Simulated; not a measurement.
# Hg8Cd4O4, LDA: a self-consistent calculation at fixed positions

Program: an electronic-structure code (development build), plane waves with its own PAW datasets. The cell is a known structure type with other elements put in, at an estimated volume. It was generated, and needn't be a real material.

## Input

Lengths are in Å, energies in eV and positions fractional. Keys for the starting density, mixing and convergence are left out.

```yaml
crystal:
  lattice:
    - [0.0, 6.571532, 0.0]
    - [8.285251, -3.285766, 0.0]
    - [1.26947, 0.0, -6.178897]
  atoms:
    - { symbol: Hg, position: [0.76004, 0.85326, 0.77805] }
    - { symbol: Hg, position: [0.90678, 0.14674, 0.72195] }
    - { symbol: Hg, position: [0.23996, 0.14674, 0.22195] }
    - { symbol: Hg, position: [0.09322, 0.85326, 0.27805] }
    - { symbol: Hg, position: [0.34078, 0.4898, 0.78933] }
    - { symbol: Hg, position: [0.85098, 0.5102, 0.71067] }
    - { symbol: Hg, position: [0.65922, 0.5102, 0.21067] }
    - { symbol: Hg, position: [0.14902, 0.4898, 0.28933] }
    - { symbol: Cd, position: [0.4464, 0.22788, 0.67677] }
    - { symbol: Cd, position: [0.21852, 0.77212, 0.82323] }
    - { symbol: Cd, position: [0.5536, 0.77212, 0.32323] }
    - { symbol: Cd, position: [0.78148, 0.22788, 0.17677] }
    - { symbol: O, position: [0.6605, 0.6056, 0.8411] }
    - { symbol: O, position: [0.0549, 0.3944, 0.6589] }
    - { symbol: O, position: [0.3395, 0.3944, 0.1589] }
    - { symbol: O, position: [0.9451, 0.6056, 0.3411] }
kpoints:
  mp_grid: { grid: [3, 3, 3], shift: [0.0, 0.0, 0.0] }
magnetization:
  spin_polarized: false
scf:
  occupations: { method: fermi_dirac }
  lower_state_search: "off"
hamiltonian:
  pseudopotentials: { kind: paw }
  xc: lda
basis:
  ecutwfc: 420
```

## Result

- Free energy: -142858.3007 eV per cell, -8928.6438 eV per atom (its zero depends on the PAW datasets)
- Energy extrapolated to zero smearing: -142858.2456 eV per cell
- Valence electrons: 264
- k-points at the start of the run: 10
- Spin: not polarised

Electrons near each atom are the smooth valence density's integral over a sphere (radii in Å: Hg 1.40, Cd 1.40, O 0.95). The spheres may overlap, only waves up to 11 Å⁻¹ are summed, and the values aren't ionic charges.

| Atom | Electrons |
|---|---|
| Hg 1 | 18.83 |
| Hg 2 | 18.83 |
| Hg 3 | 18.83 |
| Hg 4 | 18.83 |
| Hg 5 | 18.89 |
| Hg 6 | 18.89 |
| Hg 7 | 18.89 |
| Hg 8 | 18.89 |
| Cd 9 | 18.67 |
| Cd 10 | 18.67 |
| Cd 11 | 18.67 |
| Cd 12 | 18.67 |
| O 13 | 5.73 |
| O 14 | 5.73 |
| O 15 | 5.73 |
| O 16 | 5.73 |

Long-wave Fourier components of the smooth valence density, as its integral over the cell times exp(-iG·r), in electrons:

| h k l | d, Å | Re | Im |
|---|---|---|---|
| 0 1 0 | 8.116 | -36.8 | 0.00 |
| 1 0 0 | 6.091 | 11.2 | 0.00 |
| 1 -1 0 | 6.091 | 11.2 | 0.00 |
| 1 0 1 | 4.511 | -18.1 | 0.00 |
| 1 -1 -1 | 4.511 | 18.1 | 0.00 |
| 1 0 -1 | 4.183 | 8.18 | 0.00 |
| 1 -1 1 | 4.183 | -8.18 | 0.00 |
| 1 1 0 | 4.177 | 7.64 | 0.00 |
| 1 -2 0 | 4.177 | 7.64 | 0.00 |
| 0 2 0 | 4.058 | -11.8 | 0.00 |
| 1 1 1 | 3.741 | -4.08 | 0.00 |
| 1 -2 -1 | 3.741 | 4.08 | 0.00 |
| 2 -1 0 | 3.286 | -40.5 | 0.00 |
| 1 1 -1 | 3.235 | 47.2 | 0.00 |

This state isn't known to be the ground state.
